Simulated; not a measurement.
# K4Sc2F12Na2, r2SCAN: a self-consistent calculation at fixed positions

Program: an electronic-structure code (development build), plane waves with its own PAW datasets. The cell is a slab in vacuum. It was generated, and needn't be a real material.

## Input

Lengths are in Å, energies in eV and positions fractional. Keys for the starting density, mixing and convergence are left out.

```yaml
crystal:
  lattice:
    - [5.9911, 0.0, 0.0]
    - [-2.928266, 9.997945, 0.0]
    - [0.0, 0.0, 14.648593]
  atoms:
    - { symbol: K, position: [0.087059, 0.55087, 0.107012] }
    - { symbol: K, position: [0.779414, 0.995996, 0.291631] }
    - { symbol: K, position: [0.752236, 0.808136, 0.009255] }
    - { symbol: K, position: [0.442892, 0.29241, 0.200337] }
    - { symbol: Sc, position: [0.889898, 0.204144, 0.076737] }
    - { symbol: Sc, position: [0.609149, 0.638598, 0.242939] }
    - { symbol: F, position: [0.72182, 0.30456, 0.037623] }
    - { symbol: F, position: [0.463851, 0.764795, 0.196555] }
    - { symbol: F, position: [0.19675, 0.816879, 0.024048] }
    - { symbol: F, position: [0.93643, 0.279427, 0.186901] }
    - { symbol: F, position: [0.058355, 0.049079, 0.109259] }
    - { symbol: F, position: [0.832607, 0.511275, 0.2792] }
    - { symbol: F, position: [0.60969, 0.568072, 0.121562] }
    - { symbol: F, position: [0.319888, 0.011152, 0.302082] }
    - { symbol: F, position: [0.16539, 0.299158, 0.032485] }
    - { symbol: F, position: [0.914415, 0.755737, 0.198219] }
    - { symbol: F, position: [0.584585, 0.051135, 0.128953] }
    - { symbol: F, position: [0.302099, 0.528191, 0.275222] }
    - { symbol: Na, position: [0.263002, 0.924716, 0.169191] }
    - { symbol: Na, position: [0.000914, 0.370602, 0.317782] }
kpoints:
  mp_grid: { grid: [3, 2, 1], shift: [0.0, 0.5, 0.0] }
magnetization:
  spin_polarized: false
scf:
  occupations: { method: fermi_dirac }
  lower_state_search: "off"
hamiltonian:
  pseudopotentials: { kind: paw }
  xc: r2scan
basis:
  ecutwfc: 500
```

## Result

- Free energy: -23173.0443 eV per cell, -1158.6522 eV per atom (its zero depends on the PAW datasets)
- Energy extrapolated to zero smearing: -23173.0443 eV per cell
- Valence electrons: 160
- k-points at the start of the run: 3
- Spin: not polarised

Electrons near each atom are the smooth valence density's integral over a sphere (radii in Å: K 1.40, Sc 1.40, F 0.96, Na 1.40). The spheres may overlap, only waves up to 11 Å⁻¹ are summed, and the values aren't ionic charges.

| Atom | Electrons |
|---|---|
| K 1 | 7.80 |
| K 2 | 7.79 |
| K 3 | 7.79 |
| K 4 | 7.79 |
| Sc 5 | 11.28 |
| Sc 6 | 10.30 |
| F 7 | 6.82 |
| F 8 | 6.76 |
| F 9 | 6.68 |
| F 10 | 6.83 |
| F 11 | 6.72 |
| F 12 | 6.73 |
| F 13 | 6.74 |
| F 14 | 6.68 |
| F 15 | 6.79 |
| F 16 | 6.73 |
| F 17 | 6.73 |
| F 18 | 6.77 |
| Na 19 | 8.57 |
| Na 20 | 8.47 |

Long-wave Fourier components of the smooth valence density, as its integral over the cell times exp(-iG·r), in electrons:

| h k l | d, Å | Re | Im |
|---|---|---|---|
| 0 0 1 | 14.649 | 65.2 | -112 |
| 0 1 0 | 9.998 | -2.28 | -1.46 |
| 0 1 1 | 8.258 | 6.99 | 3.09 |
| 0 1 -1 | 8.258 | 4.78 | -7.96 |
| 0 0 2 | 7.324 | -31.3 | -52.0 |
| 0 1 2 | 5.909 | 8.32 | -15.9 |
| 0 1 -2 | 5.909 | 11.9 | -3.63 |
| 1 0 0 | 5.750 | 11.5 | 8.23 |
| 1 -1 0 | 5.728 | -5.43 | 10.3 |
| 1 0 1 | 5.352 | 13.4 | 2.21 |
| 1 0 -1 | 5.352 | 4.11 | 6.41 |
| 1 -1 1 | 5.335 | 5.36 | 6.25 |
| 1 -1 -1 | 5.335 | -7.14 | -1.04 |
| 0 2 0 | 4.999 | -2.41 | 5.75 |

This state isn't known to be the ground state.
